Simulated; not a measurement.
# Ta2I4O2Ti, PBE: a self-consistent calculation at fixed positions

Program: an electronic-structure code (development build), plane waves with its own PAW datasets. The cell is a crystal's, with a point defect. It was generated, and needn't be a real material.

## Input

Lengths are in Å, energies in eV and positions fractional. Keys for the starting density, mixing and convergence are left out.

```yaml
crystal:
  lattice:
    - [0.052162, 3.981162, 0.033849]
    - [7.757739, -1.887243, 0.010056]
    - [1.98388, -0.036425, -7.307242]
  atoms:
    - { symbol: Ta, position: [0.964484, 0.986151, 0.697572] }
    - { symbol: Ta, position: [0.033205, 7.9e-05, 0.297848] }
    - { symbol: I, position: [0.131882, 0.244662, 0.940536] }
    - { symbol: I, position: [0.830571, 0.743059, 0.072869] }
    - { symbol: I, position: [0.171912, 0.300121, 0.442979] }
    - { symbol: I, position: [0.869179, 0.678095, 0.569135] }
    - { symbol: O, position: [0.505216, 0.012618, 0.720517] }
    - { symbol: O, position: [0.52979, 0.020716, 0.275632] }
    - { symbol: Ti, position: [0.324377, 0.678369, 0.783862], spin: -0.34 }
kpoints:
  mp_grid: { grid: [5, 3, 3], shift: [0.0, 0.5, 0.5] }
magnetization:
  spin_polarized: true
scf:
  occupations: { method: fermi_dirac }
  lower_state_search: "off"
hamiltonian:
  pseudopotentials: { kind: paw }
  xc: pbe
total_charge: 1
basis:
  ecutwfc: 420
```

## Result

- Free energy: -53563.2729 eV per cell, -5951.4748 eV per atom (its zero depends on the PAW datasets)
- Valence electrons: 117
- Spin: collinear
- Total spin moment of the cell: about -1.8 μB

Electrons near each atom are the smooth valence density's integral over a sphere (radii in Å: Ta 1.40, I 1.40, O 0.95, Ti 1.40). The spheres may overlap, only waves up to 11 Å⁻¹ are summed, and the values aren't ionic charges. The spin moments are the program's own, from other spheres that don't overlap.

| Atom | Electrons | Spin moment, μB |
|---|---|---|
| Ta 1 | 11.34 | 0.02 |
| Ta 2 | 11.22 | -0.04 |
| I 3 | 15.06 | 0.00 |
| I 4 | 15.09 | -0.01 |
| I 5 | 15.10 | -0.01 |
| I 6 | 15.28 | -0.01 |
| O 7 | 5.68 | -0.02 |
| O 8 | 5.67 | 0.00 |
| Ti 9 | 10.89 | -1.12 |

Long-wave Fourier components of the smooth valence density, as its integral over the cell times exp(-iG·r), in electrons:

| h k l | d, Å | Re | Im |
|---|---|---|---|
| 0 1 0 | 7.516 | 17.8 | 8.55 |
| 0 0 1 | 7.313 | -6.87 | 10.3 |
| 0 1 1 | 6.088 | -8.45 | -2.64 |
| 0 1 -1 | 4.672 | 8.62 | 6.84 |
| 1 0 0 | 3.876 | 30.3 | -6.55 |
| 1 -1 0 | 3.819 | 32.8 | 5.21 |
| 0 2 1 | 3.762 | -2.99 | -5.47 |
| 0 2 0 | 3.758 | -20.5 | -11.4 |
| 0 1 2 | 3.685 | 5.67 | -9.51 |
| 0 0 2 | 3.657 | 2.62 | 0.18 |
| 1 -1 -1 | 3.505 | 7.79 | 11.8 |
| 1 0 1 | 3.498 | 1.44 | -0.67 |
| 1 0 -1 | 3.356 | -8.63 | 3.08 |
| 1 -1 1 | 3.277 | -4.42 | -1.91 |

This state isn't known to be the ground state.
